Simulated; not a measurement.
# InPd2Er, PBE: a self-consistent calculation at fixed positions

Program: an electronic-structure code (development build), plane waves with its own PAW datasets. The cell is strained, with displaced atoms. It was generated, and needn't be a real material.

## Input

Lengths are in Å, energies in eV and positions fractional. Keys for the starting density, mixing and convergence are left out.

```yaml
crystal:
  lattice:
    - [0.03636, 3.334297, 3.201471]
    - [3.360381, 0.02441, 3.213421]
    - [3.390574, 3.376439, -0.005782]
  atoms:
    - { symbol: In, position: [0.948533, 0.986142, 0.027798] }
    - { symbol: Pd, position: [0.190401, 0.226945, 0.35947] }
    - { symbol: Pd, position: [0.724911, 0.730359, 0.790316] }
    - { symbol: Er, position: [0.501112, 0.428906, 0.580978] }
kpoints:
  mp_grid: { grid: [5, 5, 5], shift: [0.0, 0.0, 0.5] }
magnetization:
  spin_polarized: true
scf:
  occupations: { method: fermi_dirac }
hamiltonian:
  pseudopotentials: { kind: paw }
  xc: pbe
basis:
  ecutwfc: 420
```

## Result

- Free energy: -31633.0753 eV per cell, -7908.2688 eV per atom (its zero depends on the PAW datasets)
- Energy extrapolated to zero smearing: -31632.9965 eV per cell
- Valence electrons: 71
- k-points at the start of the run: 63
- Spin: collinear
- Total spin moment of the cell: about 2.7 μB

Electrons near each atom are the smooth valence density's integral over a sphere (radii in Å: In 1.40, Pd 1.40, Er 1.40). The spheres may overlap, only waves up to 11 Å⁻¹ are summed, and the values aren't ionic charges. The spin moments are the program's own, from other spheres that don't overlap.

| Atom | Electrons | Spin moment, μB |
|---|---|---|
| In 1 | 11.68 | 0.00 |
| Pd 2 | 17.45 | 0.01 |
| Pd 3 | 17.41 | 0.01 |
| Er 4 | 20.16 | 2.63 |

Long-wave Fourier components of the smooth valence density, as its integral over the cell times exp(-iG·r), in electrons:

| h k l | d, Å | Re | Im |
|---|---|---|---|
| 0 0 1 | 3.841 | -10.9 | 9.21 |
| 1 1 1 | 3.832 | -5.05 | 3.08 |
| 0 1 0 | 3.797 | -5.61 | -6.32 |
| 1 0 0 | 3.778 | -5.10 | 3.76 |
| 0 1 1 | 3.357 | 0.35 | 6.53 |
| 1 0 1 | 3.343 | -2.98 | -1.30 |
| 1 1 0 | 3.210 | -1.46 | 0.11 |
| 1 1 2 | 2.393 | 31.4 | -15.5 |
| 1 -1 0 | 2.345 | 34.4 | -1.46 |
| 1 2 1 | 2.322 | 34.5 | 7.33 |
| 0 1 -1 | 2.322 | 26.9 | 21.2 |
| 1 0 -1 | 2.318 | 28.1 | 19.9 |
| 2 1 1 | 2.309 | 34.2 | 5.64 |
| 1 2 2 | 2.026 | -9.65 | 3.86 |

This state isn't known to be the ground state. An open f shell has many self-consistent states, and a run often ends in a higher one.
